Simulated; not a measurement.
# W3Al6, r2SCAN with spin-orbit coupling: a self-consistent calculation at fixed positions

Program: an electronic-structure code (development build), plane waves with its own PAW datasets. The cell is strained, with displaced atoms. It was generated, and needn't be a real material.

## Input

Lengths are in Å, energies in eV and positions fractional. Keys for the starting density, mixing and convergence are left out.

```yaml
crystal:
  lattice:
    - [4.68209, -0.046407, -0.047321]
    - [-2.381234, 4.160044, 0.118051]
    - [-0.065916, 0.151823, 6.463027]
  atoms:
    - { symbol: W, position: [0.491581, 0.498241, 0.174636] }
    - { symbol: W, position: [0.020891, 0.532536, 0.837455] }
    - { symbol: W, position: [0.542636, 0.01833, 0.502875] }
    - { symbol: Al, position: [0.824143, 0.145804, 0.152791] }
    - { symbol: Al, position: [0.696578, 0.839032, 0.835442] }
    - { symbol: Al, position: [0.850997, 0.704539, 0.49233] }
    - { symbol: Al, position: [0.144002, 0.809861, 0.174297] }
    - { symbol: Al, position: [0.302602, 0.144749, 0.798755] }
    - { symbol: Al, position: [0.141814, 0.317926, 0.506434] }
kpoints:
  mp_grid: { grid: [5, 4, 3], shift: [0.5, 0.5, 0.5] }
magnetization:
  noncollinear: true
  spin_orbit: true
scf:
  occupations: { method: fermi_dirac }
hamiltonian:
  pseudopotentials: { kind: paw_fr }
  xc: r2scan
basis:
  ecutwfc: 500
```

## Result

- Free energy: -34358.8211 eV per cell, -3817.6468 eV per atom (its zero depends on the PAW datasets)
- Energy extrapolated to zero smearing: -34358.7396 eV per cell
- Valence electrons: 60
- k-points at the start of the run: 30
- Spin: spinor wavefunctions, with every site's spin moment under 0.01 μB

Electrons near each atom are the smooth valence density's integral over a sphere (radii in Å: W 1.40, Al 1.40). The spheres may overlap, only waves up to 11 Å⁻¹ are summed, and the values aren't ionic charges.

| Atom | Electrons |
|---|---|
| W 1 | 12.63 |
| W 2 | 12.70 |
| W 3 | 12.77 |
| Al 4 | 2.77 |
| Al 5 | 2.85 |
| Al 6 | 2.84 |
| Al 7 | 2.74 |
| Al 8 | 2.78 |
| Al 9 | 2.90 |

Long-wave Fourier components of the smooth valence density, as its integral over the cell times exp(-iG·r), in electrons:

| h k l | d, Å | Re | Im |
|---|---|---|---|
| 0 0 1 | 6.457 | -0.61 | -0.01 |
| 0 1 0 | 4.133 | -7.82 | 1.14 |
| 1 -1 0 | 4.106 | -8.01 | 1.32 |
| 1 0 0 | 4.040 | -7.33 | 1.02 |
| 0 1 1 | 3.556 | -16.9 | 2.95 |
| 1 -1 -1 | 3.530 | 6.14 | 12.2 |
| 1 0 1 | 3.434 | 8.66 | 10.5 |
| 1 0 -1 | 3.417 | 7.16 | -16.0 |
| 0 1 -1 | 3.410 | -13.9 | 1.17 |
| 1 -1 1 | 3.404 | 7.71 | -14.5 |
| 0 0 2 | 3.228 | -0.48 | 0.15 |
| 0 1 2 | 2.603 | 10.6 | -1.84 |
| 1 -1 -2 | 2.589 | -7.33 | 10.9 |
| 1 0 2 | 2.529 | -4.20 | 12.1 |

This state isn't known to be the ground state.
